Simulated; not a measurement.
# K4TiP2, r2SCAN with spin-orbit coupling: a self-consistent calculation at fixed positions

Program: an electronic-structure code (development build), plane waves with its own PAW datasets. The cell is a known structure type with other elements put in, at an estimated volume. It was generated, and needn't be a real material.

## Input

Lengths are in Å, energies in eV and positions fractional. Keys for the starting density, mixing and convergence are left out.

```yaml
crystal:
  lattice:
    - [5.708215, 0.0, 0.0]
    - [-2.854108, 4.94346, 0.0]
    - [-2.854108, 1.64782, 9.099793]
  atoms:
    - { symbol: K, position: [0.20859, 0.79141, 0.62577] }
    - { symbol: K, position: [0.79141, 0.20859, 0.37423] }
    - { symbol: K, position: [0.39171, 0.60829, 0.17513] }
    - { symbol: K, position: [0.60829, 0.39171, 0.82487] }
    - { symbol: Ti, position: [0.0, 0.0, 0.0], spin: 1, spin_axis: [-0.2949, 0.17026, 0.94024] }
    - { symbol: P, position: [0.0892, 0.9108, 0.2676] }
    - { symbol: P, position: [0.9108, 0.0892, 0.7324] }
kpoints:
  mp_grid: { grid: [4, 4, 2], shift: [0.0, 0.0, 0.5] }
magnetization:
  noncollinear: true
  spin_orbit: true
scf:
  occupations: { method: gaussian, width: 0.0295 }
hamiltonian:
  pseudopotentials: { kind: paw_fr }
  xc: r2scan
basis:
  ecutwfc: 500
```

## Result

- Free energy: -10191.7323 eV per cell, -1455.9618 eV per atom (its zero depends on the PAW datasets)
- Energy extrapolated to zero smearing: -10191.7323 eV per cell
- Valence electrons: 58
- k-points at the start of the run: 10
- Spin: spinor wavefunctions
- Total spin moment of the cell: about (-0.6, 0.3, 1.9) μB

Electrons near each atom are the smooth valence density's integral over a sphere (radii in Å: K 1.40, Ti 1.40, P 1.39). The spheres may overlap, only waves up to 11 Å⁻¹ are summed, and the values aren't ionic charges. The spin moments are the program's own, under a smooth weight round each atom that overlaps its neighbours', so an atom can show some of a neighbour's spin and they needn't add up to the total.

| Atom | Electrons | Spin moment (x, y, z), μB |
|---|---|---|
| K 1 | 7.84 | 0.00, 0.00, 0.00 |
| K 2 | 7.84 | 0.00, 0.00, 0.00 |
| K 3 | 7.84 | -0.01, 0.00, 0.02 |
| K 4 | 7.84 | -0.01, 0.00, 0.02 |
| Ti 5 | 10.68 | -0.38, 0.22, 1.20 |
| P 6 | 4.39 | 0.01, -0.01, -0.05 |
| P 7 | 4.39 | 0.01, -0.01, -0.05 |

Long-wave Fourier components of the smooth valence density, as its integral over the cell times exp(-iG·r), in electrons:

| h k l | d, Å | Re | Im |
|---|---|---|---|
| 0 0 1 | 9.100 | 6.04 | 0.00 |
| 1 -1 -1 | 4.864 | 8.84 | 0.00 |
| 0 1 0 | 4.864 | 8.82 | 0.00 |
| 1 0 0 | 4.864 | 8.82 | 0.00 |
| 0 1 1 | 4.648 | 3.58 | 0.00 |
| 1 0 -1 | 4.648 | 3.58 | 0.00 |
| 1 -1 0 | 4.648 | 3.60 | 0.00 |
| 0 0 2 | 4.550 | -5.72 | 0.00 |
| 1 -1 -2 | 4.003 | -0.12 | 0.00 |
| 1 0 1 | 4.003 | -0.14 | 0.00 |
| 0 1 -1 | 4.003 | -0.14 | 0.00 |
| 0 1 2 | 3.665 | 26.0 | 0.00 |
| 1 0 -2 | 3.665 | 26.0 | 0.00 |
| 1 -1 1 | 3.665 | 26.0 | 0.00 |

This state isn't known to be the ground state.
